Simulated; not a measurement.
# S2RbY, PBE: a self-consistent calculation at fixed positions

Program: an electronic-structure code (development build), plane waves with its own PAW datasets. The cell is a crystal's, with a point defect. It was generated, and needn't be a real material.

## Input

Lengths are in Å, energies in eV and positions fractional. Keys for the starting density, mixing and convergence are left out.

```yaml
crystal:
  lattice:
    - [4.312354, -4.2e-05, 0.001815]
    - [-2.156213, 3.736041, 0.000174]
    - [-2.153153, 1.247449, 7.212681]
  atoms:
    - { symbol: S, position: [0.502416, 0.495262, 0.498146] }
    - { symbol: Rb, position: [0.999376, 0.002851, 0.995878] }
    - { symbol: "Y", position: [0.242858, 0.755741, 0.722913] }
    - { symbol: S, position: [0.758796, 0.246496, 0.27117] }
kpoints:
  mp_grid: { grid: [5, 5, 3], shift: [0.0, 0.0, 0.0] }
magnetization:
  spin_polarized: true
scf:
  occupations: { method: methfessel_paxton, width: 0.0203 }
hamiltonian:
  pseudopotentials: { kind: paw }
  xc: pbe
basis:
  ecutwfc: 420
```

## Result

- Free energy: -8919.2078 eV per cell, -2229.8019 eV per atom (its zero depends on the PAW datasets)
- Energy extrapolated to zero smearing: -8919.2078 eV per cell
- Valence electrons: 32
- k-points at the start of the run: 38
- Spin: collinear, with every site's spin moment under 0.01 μB

Electrons near each atom are the smooth valence density's integral over a sphere (radii in Å: S 1.32, Rb 1.40, Y 1.40). The spheres may overlap, only waves up to 11 Å⁻¹ are summed, and the values aren't ionic charges.

| Atom | Electrons |
|---|---|
| S 1 | 5.05 |
| Rb 2 | 7.54 |
| Y 3 | 8.75 |
| S 4 | 5.07 |

Long-wave Fourier components of the smooth valence density, as the integral over the cell of the density times exp(-iG·r), in electrons:

| h k l | d, Å | Re | Im |
|---|---|---|---|
| 0 0 1 | 7.213 | 0.00 | 3.87 |
| 0 1 0 | 3.681 | 1.91 | 2.46 |
| 1 0 0 | 3.681 | 2.08 | -2.59 |
| 1 -1 -1 | 3.680 | 2.37 | 2.82 |
| 0 0 2 | 3.607 | -0.92 | -1.19 |
| 0 1 1 | 3.532 | -1.10 | -0.43 |
| 1 -1 0 | 3.531 | -1.15 | -0.45 |
| 1 0 -1 | 3.529 | -1.11 | 0.47 |
| 1 0 1 | 3.075 | 14.8 | 0.73 |
| 0 1 -1 | 3.073 | 14.8 | -0.80 |
| 1 -1 -2 | 3.073 | 14.8 | -1.16 |
| 0 1 2 | 2.829 | 3.54 | -2.27 |
| 1 -1 1 | 2.828 | 3.23 | -2.07 |
| 1 0 -2 | 2.826 | 3.42 | 2.18 |

This state isn't known to be the ground state.
